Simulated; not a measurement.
# SrSnHGa, r2SCAN: a self-consistent calculation at fixed positions

Program: an electronic-structure code (development build), plane waves with its own PAW datasets. The cell is strained, with displaced atoms. It was generated, and needn't be a real material.

## Input

Lengths are in Å, energies in eV and positions fractional. Keys for the starting density, mixing and convergence are left out.

```yaml
crystal:
  lattice:
    - [4.579282, -0.063441, -0.014311]
    - [-2.344583, 3.833724, -0.012868]
    - [-0.016573, -0.026774, 5.092326]
  atoms:
    - { symbol: Sr, position: [0.974095, 0.976075, 0.000893] }
    - { symbol: Sn, position: [0.319642, 0.689046, 0.464128] }
    - { symbol: H, position: [0.657532, 0.326756, 0.9234] }
    - { symbol: Ga, position: [0.650402, 0.311554, 0.595822] }
kpoints:
  mp_grid: { grid: [5, 5, 4], shift: [0.5, 0.0, 0.0] }
magnetization:
  spin_polarized: false
scf:
  occupations: { method: fermi_dirac }
  lower_state_search: "off"
hamiltonian:
  pseudopotentials: { kind: paw }
  xc: r2scan
basis:
  ecutwfc: 500
```

## Result

- Free energy: -13401.9546 eV per cell, -3350.4887 eV per atom (its zero depends on the PAW datasets)
- Energy extrapolated to zero smearing: -13401.9543 eV per cell
- Valence electrons: 38
- k-points at the start of the run: 51
- Spin: not polarised

Electrons near each atom are the smooth valence density's integral over a sphere (radii in Å: Sr 1.40, Sn 1.40, H 0.66, Ga 1.40). The spheres may overlap, only waves up to 11 Å⁻¹ are summed, and the values aren't ionic charges.

| Atom | Electrons |
|---|---|
| Sr 1 | 7.99 |
| Sn 2 | 12.42 |
| H 3 | 0.69 |
| Ga 4 | 12.24 |

Long-wave Fourier components of the smooth valence density, as its integral over the cell times exp(-iG·r), in electrons:

| h k l | d, Å | Re | Im |
|---|---|---|---|
| 0 0 1 | 5.092 | -12.3 | 4.18 |
| 1 -1 0 | 3.972 | -6.78 | -2.06 |
| 1 0 0 | 3.873 | -4.88 | 0.95 |
| 0 1 0 | 3.801 | -2.21 | -0.14 |
| 1 -1 -1 | 3.132 | 7.99 | 1.60 |
| 1 -1 1 | 3.131 | 20.4 | -1.71 |
| 1 0 -1 | 3.099 | 18.5 | 5.01 |
| 1 0 1 | 3.067 | 5.93 | 0.05 |
| 0 1 -1 | 3.062 | 3.35 | 1.07 |
| 0 1 1 | 3.030 | 17.0 | -1.75 |
| 0 0 2 | 2.546 | 13.2 | -4.23 |
| 2 -1 0 | 2.289 | 17.1 | 3.00 |
| 1 -2 0 | 2.244 | 16.5 | 0.45 |
| 1 1 0 | 2.191 | 16.2 | 2.36 |

This state isn't known to be the ground state.
